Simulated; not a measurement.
# TaAl3, PBE: a self-consistent calculation at fixed positions

Program: an electronic-structure code (development build), plane waves with its own PAW datasets. The cell is strained, with displaced atoms. It was generated, and needn't be a real material.

## Input

Lengths are in Å, energies in eV and positions fractional. Keys for the starting density, mixing and convergence are left out.

```yaml
crystal:
  lattice:
    - [-0.007547, 3.98772, 0.002473]
    - [3.951375, -0.007547, 0.015826]
    - [1.954321, 1.987337, -4.324789]
  atoms:
    - { symbol: Ta, position: [0.536885, 0.53195, 0.958978] }
    - { symbol: Al, position: [0.032693, 0.96563, 0.103087] }
    - { symbol: Al, position: [0.721631, 0.279965, 0.46479] }
    - { symbol: Al, position: [0.216017, 0.693562, 0.579554] }
kpoints:
  mp_grid: { grid: [5, 5, 4], shift: [0.5, 0.0, 0.5] }
magnetization:
  spin_polarized: false
scf:
  occupations: { method: methfessel_paxton, width: 0.0338 }
  lower_state_search: "off"
hamiltonian:
  pseudopotentials: { kind: paw }
  xc: pbe
basis:
  ecutwfc: 420
```

## Result

- Free energy: -11544.6725 eV per cell, -2886.1681 eV per atom (its zero depends on the PAW datasets)
- Energy extrapolated to zero smearing: -11544.6724 eV per cell
- Valence electrons: 22
- k-points at the start of the run: 50
- Spin: not polarised

Electrons near each atom are the smooth valence density's integral over a sphere (radii in Å: Ta 1.40, Al 1.40). The spheres may overlap, only waves up to 11 Å⁻¹ are summed, and the values aren't ionic charges.

| Atom | Electrons |
|---|---|
| Ta 1 | 11.24 |
| Al 2 | 2.30 |
| Al 3 | 2.28 |
| Al 4 | 2.33 |

Long-wave Fourier components of the smooth valence density, as its integral over the cell times exp(-iG·r), in electrons:

| h k l | d, Å | Re | Im |
|---|---|---|---|
| 0 0 1 | 4.334 | 7.38 | 1.88 |
| 1 0 0 | 3.624 | -6.84 | 1.64 |
| 1 0 1 | 3.621 | -6.72 | -0.94 |
| 0 1 0 | 3.606 | -7.42 | 1.75 |
| 0 1 1 | 3.584 | -7.24 | -0.85 |
| 1 -1 0 | 2.812 | 5.68 | -0.44 |
| 1 1 1 | 2.801 | 5.48 | -1.38 |
| 1 -1 1 | 2.364 | 4.55 | 1.01 |
| 1 1 0 | 2.360 | 4.31 | -1.90 |
| 1 -1 -1 | 2.354 | 4.50 | -1.28 |
| 1 1 2 | 2.346 | 4.56 | 0.37 |
| 0 1 -1 | 2.341 | -3.91 | 2.04 |
| 1 0 -1 | 2.341 | -3.95 | 2.07 |
| 1 0 2 | 2.338 | -4.37 | -1.32 |

This state isn't known to be the ground state.
